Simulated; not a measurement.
# Cs4Ga2As4, PBE: a self-consistent calculation at fixed positions

Program: an electronic-structure code (development build), plane waves with its own PAW datasets. The cell is a known structure type with other elements put in, then strained and with its atoms displaced. It was generated, and needn't be a real material.

## Input

Lengths are in Å, energies in eV and positions fractional. Keys for the starting density, mixing and convergence are left out.

```yaml
crystal:
  lattice:
    - [-0.095739, 0.040071, 6.611225]
    - [7.208472, -3.801869, 3.174427]
    - [7.228501, 3.657619, -3.389542]
  atoms:
    - { symbol: Cs, position: [0.282042, 0.018202, 0.66613] }
    - { symbol: Cs, position: [0.664035, 0.967359, 0.299017] }
    - { symbol: Cs, position: [0.196546, 0.679781, 0.037616] }
    - { symbol: Cs, position: [0.889069, 0.261523, 0.002938] }
    - { symbol: Ga, position: [0.256308, 0.501445, 0.498646] }
    - { symbol: Ga, position: [0.758968, 0.496047, 0.503472] }
    - { symbol: As, position: [0.338222, 0.761903, 0.436732] }
    - { symbol: As, position: [0.703705, 0.253819, 0.575315] }
    - { symbol: As, position: [0.136541, 0.455945, 0.712329] }
    - { symbol: As, position: [0.893804, 0.560362, 0.270558] }
kpoints:
  mp_grid: { grid: [4, 3, 3], shift: [0.5, 0.5, 0.5] }
magnetization:
  spin_polarized: false
scf:
  occupations: { method: fermi_dirac }
  lower_state_search: "off"
hamiltonian:
  pseudopotentials: { kind: paw }
  xc: pbe
basis:
  ecutwfc: 420
```

## Result

- Free energy: -49675.6064 eV per cell, -4967.5606 eV per atom (its zero depends on the PAW datasets)
- Energy extrapolated to zero smearing: -49675.4737 eV per cell
- Valence electrons: 122
- k-points at the start of the run: 18
- Spin: not polarised

Electrons near each atom are the smooth valence density's integral over a sphere (radii in Å: Cs 1.40, Ga 1.40, As 1.40). The spheres may overlap, only waves up to 11 Å⁻¹ are summed, and the values aren't ionic charges.

| Atom | Electrons |
|---|---|
| Cs 1 | 6.70 |
| Cs 2 | 6.70 |
| Cs 3 | 6.70 |
| Cs 4 | 6.71 |
| Ga 5 | 12.56 |
| Ga 6 | 12.54 |
| As 7 | 14.05 |
| As 8 | 14.21 |
| As 9 | 14.23 |
| As 10 | 14.25 |

Long-wave Fourier components of the smooth valence density, as its integral over the cell times exp(-iG·r), in electrons:

| h k l | d, Å | Re | Im |
|---|---|---|---|
| 0 1 1 | 7.215 | 43.1 | -1.59 |
| 0 1 0 | 6.708 | -38.9 | 1.12 |
| 0 0 1 | 6.600 | -45.7 | -1.53 |
| 1 0 -1 | 6.076 | -1.84 | -0.44 |
| 1 1 0 | 5.943 | 1.98 | -2.97 |
| 1 0 0 | 4.987 | 10.4 | -2.85 |
| 1 1 -1 | 4.929 | -2.30 | -1.03 |
| 1 -1 -1 | 4.172 | 23.3 | -0.31 |
| 1 0 -2 | 4.087 | -17.7 | 2.85 |
| 0 2 1 | 4.086 | -25.9 | -4.66 |
| 1 2 0 | 4.053 | 19.1 | -9.54 |
| 1 1 1 | 4.037 | -13.5 | 7.27 |
| 0 1 2 | 4.013 | -27.4 | 1.45 |
| 1 -1 -2 | 3.944 | -3.97 | 0.42 |

This state isn't known to be the ground state.
